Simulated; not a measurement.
# Au2Ag2Te8, PBE: a self-consistent calculation at fixed positions

Program: an electronic-structure code (development build), plane waves with its own PAW datasets. The cell is strained, with displaced atoms. It was generated, and needn't be a real material.

## Input

Lengths are in Å, energies in eV and positions fractional. Keys for the starting density, mixing and convergence are left out.

```yaml
crystal:
  lattice:
    - [-3.057873, 0.001987, 8.215222]
    - [-0.000603, 4.455342, 0.000851]
    - [-8.882176, 0.001204, 0.004163]
  atoms:
    - { symbol: Au, position: [0.989745, 0.974065, 0.005501] }
    - { symbol: Au, position: [0.493056, 0.013507, 0.504406] }
    - { symbol: Ag, position: [0.239262, 0.4241, 0.249239] }
    - { symbol: Ag, position: [0.739086, 0.589867, 0.740967] }
    - { symbol: Te, position: [0.984327, 0.046365, 0.71134] }
    - { symbol: Te, position: [0.498492, 0.047275, 0.798149] }
    - { symbol: Te, position: [0.989775, 0.950878, 0.306892] }
    - { symbol: Te, position: [0.500468, 0.969534, 0.217365] }
    - { symbol: Te, position: [0.232211, 0.427396, 0.966615] }
    - { symbol: Te, position: [0.264669, 0.415248, 0.550908] }
    - { symbol: Te, position: [0.776431, 0.569167, 0.030512] }
    - { symbol: Te, position: [0.736317, 0.567486, 0.473339] }
kpoints:
  mp_grid: { grid: [3, 4, 2], shift: [0.5, 0.5, 0.0] }
magnetization:
  spin_polarized: false
scf:
  occupations: { method: fermi_dirac }
  lower_state_search: "off"
hamiltonian:
  pseudopotentials: { kind: paw }
  xc: pbe
basis:
  ecutwfc: 420
```

## Result

- Free energy: -97318.8016 eV per cell, -8109.9001 eV per atom (its zero depends on the PAW datasets)
- Energy extrapolated to zero smearing: -97318.7507 eV per cell
- Valence electrons: 204
- k-points at the start of the run: 12
- Spin: not polarised

Electrons near each atom are the smooth valence density's integral over a sphere (radii in Å: Au 1.40, Ag 1.40, Te 1.40). The spheres may overlap, only waves up to 11 Å⁻¹ are summed, and the values aren't ionic charges.

| Atom | Electrons |
|---|---|
| Au 1 | 17.96 |
| Au 2 | 18.01 |
| Ag 3 | 18.12 |
| Ag 4 | 18.28 |
| Te 5 | 14.06 |
| Te 6 | 14.09 |
| Te 7 | 14.08 |
| Te 8 | 14.08 |
| Te 9 | 14.09 |
| Te 10 | 14.08 |
| Te 11 | 14.10 |
| Te 12 | 14.18 |

Long-wave Fourier components of the smooth valence density, as its integral over the cell times exp(-iG·r), in electrons:

| h k l | d, Å | Re | Im |
|---|---|---|---|
| 0 0 1 | 8.323 | -1.87 | 2.39 |
| 1 0 0 | 8.214 | 1.30 | 2.53 |
| 1 0 1 | 7.247 | 2.64 | -3.47 |
| 1 0 -1 | 5.033 | 44.5 | 2.29 |
| 0 1 0 | 4.455 | 6.17 | -0.10 |
| 1 0 2 | 4.380 | 2.47 | 0.91 |
| 2 0 1 | 4.332 | -0.77 | -1.24 |
| 0 0 2 | 4.161 | 1.17 | -2.23 |
| 2 0 0 | 4.107 | -0.14 | 4.31 |
| 0 1 1 | 3.928 | 0.66 | 1.61 |
| 0 1 -1 | 3.928 | -2.63 | 3.75 |
| 1 1 0 | 3.917 | -36.3 | 6.24 |
| 1 -1 0 | 3.916 | 33.0 | -2.18 |
| 1 1 1 | 3.796 | 29.6 | 4.15 |

This state isn't known to be the ground state.
